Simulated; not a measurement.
# HgY, PBE: a self-consistent calculation at fixed positions

Program: an electronic-structure code (development build), plane waves with its own PAW datasets. The cell is strained, with displaced atoms. It was generated, and needn't be a real material.

## Input

Lengths are in Å, energies in eV and positions fractional. Keys for the starting density, mixing and convergence are left out.

```yaml
crystal:
  lattice:
    - [3.733767, 0.018984, 0.000222]
    - [0.018984, 3.757463, -0.007894]
    - [0.000222, -0.007894, 3.764548]
  atoms:
    - { symbol: Hg, position: [0.902132, 0.030541, 0.067429] }
    - { symbol: "Y", position: [0.470688, 0.424455, 0.485235] }
kpoints:
  mp_grid: { grid: [5, 5, 5], shift: [0.5, 0.5, 0.5] }
magnetization:
  spin_polarized: false
scf:
  occupations: { method: fermi_dirac, width: 0.0338 }
  lower_state_search: "off"
hamiltonian:
  pseudopotentials: { kind: paw }
  xc: pbe
basis:
  ecutwfc: 420
```

## Result

- Free energy: -17662.7423 eV per cell, -8831.3711 eV per atom (its zero depends on the PAW datasets)
- Energy extrapolated to zero smearing: -17662.7381 eV per cell
- Valence electrons: 31
- k-points at the start of the run: 63
- Spin: not polarised

Electrons near each atom are the smooth valence density's integral over a sphere (radii in Å: Hg 1.40, Y 1.40). The spheres may overlap, only waves up to 11 Å⁻¹ are summed, and the values aren't ionic charges.

| Atom | Electrons |
|---|---|
| Hg 1 | 18.72 |
| Y 2 | 8.86 |

Long-wave Fourier components of the smooth valence density, as its integral over the cell times exp(-iG·r), in electrons:

| h k l | d, Å | Re | Im |
|---|---|---|---|
| 0 0 1 | 3.764 | 6.88 | -6.68 |
| 0 1 0 | 3.757 | 8.62 | -5.82 |
| 1 0 0 | 3.734 | 5.55 | 7.27 |
| 0 1 -1 | 2.665 | 15.0 | 4.23 |
| 1 1 0 | 2.662 | 13.7 | 7.32 |
| 0 1 1 | 2.654 | 12.8 | -4.05 |
| 1 0 1 | 2.651 | 15.2 | 3.33 |
| 1 0 -1 | 2.651 | 10.0 | 9.97 |
| 1 -1 0 | 2.635 | 11.8 | 6.71 |
| 1 1 -1 | 2.176 | 2.88 | 4.69 |
| 1 1 1 | 2.171 | 6.17 | -2.34 |
| 1 -1 1 | 2.162 | 4.67 | 3.89 |
| 1 -1 -1 | 2.156 | -0.30 | 9.32 |
| 0 0 2 | 1.882 | 7.04 | -4.77 |

This state isn't known to be the ground state.
